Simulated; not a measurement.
# Ca2Os2Si2O10, PBE: a self-consistent calculation at fixed positions

Program: an electronic-structure code (development build), plane waves with its own PAW datasets. The cell is a known structure type with other elements put in, then strained and with its atoms displaced. It was generated, and needn't be a real material.

## Input

Lengths are in Å, energies in eV and positions fractional. Keys for the starting density, mixing and convergence are left out.

```yaml
crystal:
  lattice:
    - [-6.989888, -0.126495, 0.054815]
    - [-1.393034, -4.496662, 3.015037]
    - [-1.236065, 4.420069, 2.971711]
  atoms:
    - { symbol: Ca, position: [0.732588, 0.83758, 0.173264] }
    - { symbol: Ca, position: [0.235333, 0.171976, 0.846519] }
    - { symbol: Os, position: [0.507293, 0.500398, 0.508824] }
    - { symbol: Os, position: [0.990592, 0.527155, 0.497437] }
    - { symbol: Si, position: [0.240281, 0.824575, 0.1817] }
    - { symbol: Si, position: [0.727712, 0.182334, 0.828586] }
    - { symbol: O, position: [0.255998, 0.402701, 0.57393] }
    - { symbol: O, position: [0.763172, 0.583456, 0.425593] }
    - { symbol: O, position: [0.087032, 0.10578, 0.243893] }
    - { symbol: O, position: [0.390255, 0.727134, 0.915507] }
    - { symbol: O, position: [0.922985, 0.90956, 0.755199] }
    - { symbol: O, position: [0.582061, 0.276695, 0.141012] }
    - { symbol: O, position: [0.630372, 0.18301, 0.612331] }
    - { symbol: O, position: [0.889402, 0.378056, 0.802641] }
    - { symbol: O, position: [0.35786, 0.832072, 0.402349] }
    - { symbol: O, position: [0.139629, 0.581363, 0.160689] }
kpoints:
  mp_grid: { grid: [3, 4, 4], shift: [0.0, 0.5, 0.5] }
magnetization:
  spin_polarized: false
scf:
  occupations: { method: cold, width: 0.0162 }
  lower_state_search: "off"
hamiltonian:
  pseudopotentials: { kind: paw }
  xc: pbe
basis:
  ecutwfc: 420
```

## Result

- Free energy: -33354.4117 eV per cell, -2084.6507 eV per atom (its zero depends on the PAW datasets)
- Energy extrapolated to zero smearing: -33354.4116 eV per cell
- Valence electrons: 120
- k-points at the start of the run: 24
- Spin: not polarised

Electrons near each atom are the smooth valence density's integral over a sphere (radii in Å: Ca 1.40, Os 1.40, Si 1.40, O 0.95). The spheres may overlap, only waves up to 11 Å⁻¹ are summed, and the values aren't ionic charges.

| Atom | Electrons |
|---|---|
| Ca 1 | 8.47 |
| Ca 2 | 8.60 |
| Os 3 | 15.37 |
| Os 4 | 15.68 |
| Si 5 | 8.76 |
| Si 6 | 7.49 |
| O 7 | 5.75 |
| O 8 | 5.97 |
| O 9 | 5.90 |
| O 10 | 6.02 |
| O 11 | 5.84 |
| O 12 | 5.92 |
| O 13 | 5.98 |
| O 14 | 5.74 |
| O 15 | 5.85 |
| O 16 | 5.84 |

Long-wave Fourier components of the smooth valence density, as its integral over the cell times exp(-iG·r), in electrons:

| h k l | d, Å | Re | Im |
|---|---|---|---|
| 1 0 0 | 6.376 | 1.06 | -0.95 |
| 0 1 0 | 4.979 | -21.1 | -0.32 |
| 0 0 1 | 4.936 | -20.2 | -0.55 |
| 1 1 0 | 4.855 | -0.47 | 0.22 |
| 1 0 1 | 4.706 | 2.62 | -1.86 |
| 0 1 -1 | 4.456 | 12.3 | -0.99 |
| 1 1 -1 | 3.703 | 2.52 | -2.62 |
| 1 -1 1 | 3.604 | -1.01 | 6.42 |
| 1 0 -1 | 3.407 | 1.63 | -5.33 |
| 1 -1 0 | 3.382 | 0.26 | -1.02 |
| 2 1 0 | 3.267 | -31.8 | -2.26 |
| 1 1 1 | 3.262 | 1.24 | 1.30 |
| 2 0 0 | 3.188 | 2.51 | -1.18 |
| 2 0 1 | 3.187 | -30.1 | -0.70 |

This state isn't known to be the ground state.
